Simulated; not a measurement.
# Si4Co4Tb2, PBEsol: a self-consistent calculation at fixed positions

Program: an electronic-structure code (development build), plane waves with its own PAW datasets. The cell is disordered. It was generated, and needn't be a real material.

## Input

Lengths are in Å, energies in eV and positions fractional. Keys for the starting density, mixing and convergence are left out.

```yaml
crystal:
  lattice:
    - [4.958394, 0.66894, -0.450862]
    - [-0.581646, 5.393187, -0.446427]
    - [-1.015378, 0.915487, 5.921446]
  atoms:
    - { symbol: Si, position: [0.717551, 0.000251, 0.765182] }
    - { symbol: Si, position: [0.055667, 0.246487, 0.874706] }
    - { symbol: Si, position: [0.11069, 0.909882, 0.118448] }
    - { symbol: Si, position: [0.715051, 0.677446, 0.069744] }
    - { symbol: Co, position: [0.525392, 0.78628, 0.368886] }
    - { symbol: Co, position: [0.699972, 0.536236, 0.720203] }
    - { symbol: Co, position: [0.301465, 0.520457, 0.09638] }
    - { symbol: Co, position: [0.676424, 0.091003, 0.121071] }
    - { symbol: Tb, position: [0.014142, 0.371232, 0.424323] }
    - { symbol: Tb, position: [0.20511, 0.837655, 0.693637] }
kpoints:
  mp_grid: { grid: [4, 4, 3], shift: [0.5, 0.0, 0.5] }
magnetization:
  spin_polarized: false
scf:
  occupations: { method: fermi_dirac, width: 0.0311 }
  lower_state_search: "off"
hamiltonian:
  pseudopotentials: { kind: paw }
  xc: pbesol
basis:
  ecutwfc: 420
```

## Result

- Free energy: -42521.1163 eV per cell, -4252.1116 eV per atom (its zero depends on the PAW datasets)
- Energy extrapolated to zero smearing: -42520.9802 eV per cell
- Valence electrons: 122
- k-points at the start of the run: 24
- Spin: not polarised

Electrons near each atom are the smooth valence density's integral over a sphere (radii in Å: Si 1.40, Co 1.39, Tb 1.40). The spheres may overlap, only waves up to 11 Å⁻¹ are summed, and the values aren't ionic charges.

| Atom | Electrons |
|---|---|
| Si 1 | 3.76 |
| Si 2 | 3.94 |
| Si 3 | 3.88 |
| Si 4 | 3.87 |
| Co 5 | 16.87 |
| Co 6 | 16.79 |
| Co 7 | 16.90 |
| Co 8 | 16.83 |
| Tb 9 | 17.03 |
| Tb 10 | 17.16 |

Long-wave Fourier components of the smooth valence density, as its integral over the cell times exp(-iG·r), in electrons:

| h k l | d, Å | Re | Im |
|---|---|---|---|
| 0 0 1 | 5.883 | -2.45 | -6.13 |
| 0 1 0 | 5.414 | -12.6 | 15.4 |
| 1 0 0 | 4.878 | -8.26 | 2.22 |
| 1 0 -1 | 4.286 | -10.0 | -10.1 |
| 0 1 1 | 4.193 | -6.02 | -11.7 |
| 0 1 -1 | 3.803 | 14.1 | -4.44 |
| 1 1 0 | 3.729 | 5.91 | -14.2 |
| 1 -1 0 | 3.527 | -17.6 | 23.9 |
| 1 -1 -1 | 3.397 | -38.0 | -5.65 |
| 1 0 1 | 3.383 | -8.99 | 9.78 |
| 1 1 -1 | 3.324 | -5.41 | 21.9 |
| 1 1 1 | 3.000 | 29.9 | 49.4 |
| 0 0 2 | 2.941 | -10.0 | -14.9 |
| 1 0 -2 | 2.832 | 10.3 | -12.9 |

This state isn't known to be the ground state.
